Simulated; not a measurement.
# Zn2Zr2La3Co2N3B2, r2SCAN: a self-consistent calculation at fixed positions

Program: an electronic-structure code (development build), plane waves with its own PAW datasets. The cell is a stack of two films. It was generated, and needn't be a real material.

## Input

Lengths are in Å, energies in eV and positions fractional. Keys for the starting density, mixing and convergence are left out.

```yaml
crystal:
  lattice:
    - [3.527072, 0.018769, -0.037643]
    - [0.018769, 3.481049, 0.005317]
    - [-0.192435, 0.02718, 17.837498]
  atoms:
    - { symbol: Zn, position: [0.201411, 0.103026, 0.038857] }
    - { symbol: Zn, position: [0.215941, 0.0662, 0.197808] }
    - { symbol: Zr, position: [0.709564, 0.596228, 0.122974] }
    - { symbol: Zr, position: [0.733454, 0.582639, 0.291813] }
    - { symbol: La, position: [0.175503, 0.771494, 0.440991] }
    - { symbol: La, position: [0.670586, 0.29011, 0.75278] }
    - { symbol: Co, position: [0.170731, 0.282705, 0.592389] }
    - { symbol: Co, position: [0.668752, 0.794349, 0.601521] }
    - { symbol: "N", position: [0.201402, 0.777315, 0.756624] }
    - { symbol: "N", position: [0.679886, 0.288404, 0.4386] }
    - { symbol: La, position: [0.175277, 0.785195, 0.910787] }
    - { symbol: "N", position: [0.666873, 0.269155, 0.909396] }
    - { symbol: B, position: [0.182855, 0.809306, 0.666367] }
    - { symbol: B, position: [0.670553, 0.283706, 0.521552] }
kpoints:
  mp_grid: { grid: [5, 5, 1], shift: [0.0, 0.0, 0.5] }
magnetization:
  spin_polarized: false
scf:
  occupations: { method: gaussian, width: 0.1888 }
  lower_state_search: "off"
hamiltonian:
  pseudopotentials: { kind: paw }
  xc: r2scan
basis:
  ecutwfc: 500
```

## Result

- Free energy: -45572.1838 eV per cell, -3255.1560 eV per atom (its zero depends on the PAW datasets)
- Energy extrapolated to zero smearing: -45572.0953 eV per cell
- Valence electrons: 136
- k-points at the start of the run: 13
- Spin: not polarised

Electrons near each atom are the smooth valence density's integral over a sphere (radii in Å: Zn 1.40, Zr 1.40, La 1.40, Co 1.39, N 1.02, B 1.15). The spheres may overlap, only waves up to 11 Å⁻¹ are summed, and the values aren't ionic charges.

| Atom | Electrons |
|---|---|
| Zn 1 | 11.36 |
| Zn 2 | 11.44 |
| Zr 3 | 9.96 |
| Zr 4 | 9.90 |
| La 5 | 8.45 |
| La 6 | 8.41 |
| Co 7 | 17.07 |
| Co 8 | 17.08 |
| N 9 | 5.04 |
| N 10 | 5.11 |
| La 11 | 8.45 |
| N 12 | 4.81 |
| B 13 | 3.14 |
| B 14 | 3.35 |

Long-wave Fourier components of the smooth valence density, as its integral over the cell times exp(-iG·r), in electrons:

| h k l | d, Å | Re | Im |
|---|---|---|---|
| 0 0 1 | 17.834 | -12.2 | 6.82 |
| 0 0 2 | 8.917 | 6.78 | -28.0 |
| 0 0 3 | 5.945 | -0.66 | 18.1 |
| 0 0 4 | 4.459 | -12.9 | -6.11 |
| 0 0 5 | 3.567 | 20.4 | 0.20 |
| 1 0 0 | 3.526 | 1.69 | -5.71 |
| 0 1 0 | 3.481 | 5.03 | -0.93 |
| 1 0 -1 | 3.474 | 1.52 | -6.65 |
| 1 0 1 | 3.445 | 2.93 | -10.3 |
| 0 1 1 | 3.418 | 7.79 | -2.35 |
| 0 1 -1 | 3.414 | 6.82 | -4.28 |
| 1 0 -2 | 3.304 | 7.89 | -6.53 |
| 1 0 2 | 3.255 | -2.53 | -7.42 |
| 0 1 2 | 3.246 | 1.66 | -12.9 |

This state isn't known to be the ground state.
